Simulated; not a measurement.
# Zn12Y4, r2SCAN: a self-consistent calculation at fixed positions

Program: an electronic-structure code (development build), plane waves with its own PAW datasets. The cell matches entry 2106397 of the Crystallography Open Database, at 0.988 times its volume per atom.

## Input

Lengths are in Å, energies in eV and positions fractional. Keys for the starting density, mixing and convergence are left out.

```yaml
crystal:
  lattice:
    - [6.663204, 0.0, 0.0]
    - [0.0, 4.387356, 0.0]
    - [0.0, 0.0, 10.070501]
  atoms:
    - { symbol: Zn, position: [0.2152, 0.25, 0.0499] }
    - { symbol: Zn, position: [0.2848, 0.75, 0.5499] }
    - { symbol: Zn, position: [0.7152, 0.25, 0.4501] }
    - { symbol: Zn, position: [0.7848, 0.75, 0.9501] }
    - { symbol: Zn, position: [0.5362, 0.25, 0.8956] }
    - { symbol: Zn, position: [0.9638, 0.75, 0.3956] }
    - { symbol: Zn, position: [0.0362, 0.25, 0.6044] }
    - { symbol: Zn, position: [0.4638, 0.75, 0.1044] }
    - { symbol: "Y", position: [0.2773, 0.25, 0.3387] }
    - { symbol: "Y", position: [0.2227, 0.75, 0.8387] }
    - { symbol: "Y", position: [0.7773, 0.25, 0.1613] }
    - { symbol: "Y", position: [0.7227, 0.75, 0.6613] }
    - { symbol: Zn, position: [0.9162, 0.25, 0.8549] }
    - { symbol: Zn, position: [0.5838, 0.75, 0.3549] }
    - { symbol: Zn, position: [0.4162, 0.25, 0.6451] }
    - { symbol: Zn, position: [0.0838, 0.75, 0.1451] }
kpoints:
  mp_grid: { grid: [3, 4, 2], shift: [0.5, 0.0, 0.0] }
magnetization:
  spin_polarized: false
scf:
  occupations: { method: fermi_dirac, width: 0.0862 }
  lower_state_search: "off"
hamiltonian:
  pseudopotentials: { kind: paw }
  xc: r2scan
basis:
  ecutwfc: 500
```

## Result

- Free energy: -55353.3898 eV per cell, -3459.5869 eV per atom (its zero depends on the PAW datasets)
- Energy extrapolated to zero smearing: -55353.2911 eV per cell
- Valence electrons: 188
- k-points at the start of the run: 12
- Spin: not polarised

Electrons near each atom are the smooth valence density's integral over a sphere (radii in Å: Zn 1.40, Y 1.40). The spheres may overlap, only waves up to 11 Å⁻¹ are summed, and the values aren't ionic charges.

| Atom | Electrons |
|---|---|
| Zn 1 | 11.44 |
| Zn 2 | 11.44 |
| Zn 3 | 11.44 |
| Zn 4 | 11.44 |
| Zn 5 | 11.31 |
| Zn 6 | 11.31 |
| Zn 7 | 11.31 |
| Zn 8 | 11.31 |
| Y 9 | 8.84 |
| Y 10 | 8.84 |
| Y 11 | 8.84 |
| Y 12 | 8.84 |
| Zn 13 | 11.43 |
| Zn 14 | 11.43 |
| Zn 15 | 11.43 |
| Zn 16 | 11.43 |

Long-wave Fourier components of the smooth valence density, as its integral over the cell times exp(-iG·r), in electrons:

| h k l | d, Å | Re | Im |
|---|---|---|---|
| 1 0 1 | 5.557 | 1.60 | 0.00 |
| 1 0 -1 | 5.557 | 1.60 | 0.00 |
| 0 0 2 | 5.035 | 19.8 | 0.00 |
| 0 1 1 | 4.022 | 19.0 | 0.00 |
| 0 1 -1 | 4.022 | -19.0 | 0.00 |
| 1 0 2 | 4.017 | -25.1 | 0.00 |
| 1 0 -2 | 4.017 | 25.1 | 0.00 |
| 1 1 1 | 3.443 | -3.67 | 0.00 |
| 1 1 -1 | 3.443 | -3.67 | 0.00 |
| 1 -1 1 | 3.443 | 3.67 | 0.00 |
| 1 -1 -1 | 3.443 | 3.67 | 0.00 |
| 2 0 0 | 3.332 | -4.49 | 0.00 |
| 2 0 1 | 3.163 | -13.0 | 0.00 |
| 2 0 -1 | 3.163 | 13.0 | 0.00 |

This state isn't known to be the ground state.
